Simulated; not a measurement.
# ReS2, r2SCAN: a self-consistent calculation at fixed positions

Program: an electronic-structure code (development build), plane waves with its own PAW datasets. The cell is a known structure type with other elements put in, at an estimated volume. It was generated, and needn't be a real material.

## Input

Lengths are in Å, energies in eV and positions fractional. Keys for the starting density, mixing and convergence are left out.

```yaml
crystal:
  lattice:
    - [1.715634, 2.971564, 0.0]
    - [-1.715634, 2.971564, 0.0]
    - [0.0, 0.0, 5.529731]
  atoms:
    - { symbol: Re, position: [0.0, 0.0, 0.0] }
    - { symbol: S, position: [0.33333, 0.33334, 0.2492] }
    - { symbol: S, position: [0.66667, 0.66666, 0.7508] }
kpoints:
  mp_grid: { grid: [6, 6, 3], shift: [0.0, 0.0, 0.0] }
magnetization:
  spin_polarized: false
scf:
  occupations: { method: fermi_dirac }
  lower_state_search: "off"
hamiltonian:
  pseudopotentials: { kind: paw }
  xc: r2scan
basis:
  ecutwfc: 500
```

## Result

- Free energy: -12693.0801 eV per cell, -4231.0267 eV per atom (its zero depends on the PAW datasets)
- Energy extrapolated to zero smearing: -12693.0188 eV per cell
- Valence electrons: 27
- k-points at the start of the run: 17
- Spin: not polarised

Electrons near each atom are the smooth valence density's integral over a sphere (radii in Å: Re 1.40, S 1.32). The spheres may overlap, only waves up to 11 Å⁻¹ are summed, and the values aren't ionic charges.

| Atom | Electrons |
|---|---|
| Re 1 | 13.73 |
| S 2 | 5.50 |
| S 3 | 5.50 |

Long-wave Fourier components of the smooth valence density, as the integral over the cell of the density times exp(-iG·r), in electrons:

| h k l | d, Å | Re | Im |
|---|---|---|---|
| 0 0 1 | 5.530 | 12.3 | 0.00 |
| 0 1 0 | 2.972 | 5.58 | 0.00 |
| 1 0 0 | 2.972 | 5.58 | 0.00 |
| 1 1 0 | 2.972 | 5.58 | 0.00 |
| 0 0 2 | 2.765 | 3.00 | 0.00 |
| 0 1 1 | 2.618 | 3.50 | 0.00 |
| 0 1 -1 | 2.618 | 10.4 | 0.00 |
| 1 0 1 | 2.618 | 3.50 | 0.00 |
| 1 0 -1 | 2.618 | 10.4 | 0.00 |
| 1 1 1 | 2.618 | 10.4 | 0.00 |
| 1 1 -1 | 2.618 | 3.50 | 0.00 |
| 0 1 2 | 2.024 | 5.40 | 0.00 |
| 0 1 -2 | 2.024 | 5.51 | 0.00 |
| 1 0 2 | 2.024 | 5.40 | 0.00 |

This state isn't known to be the ground state.
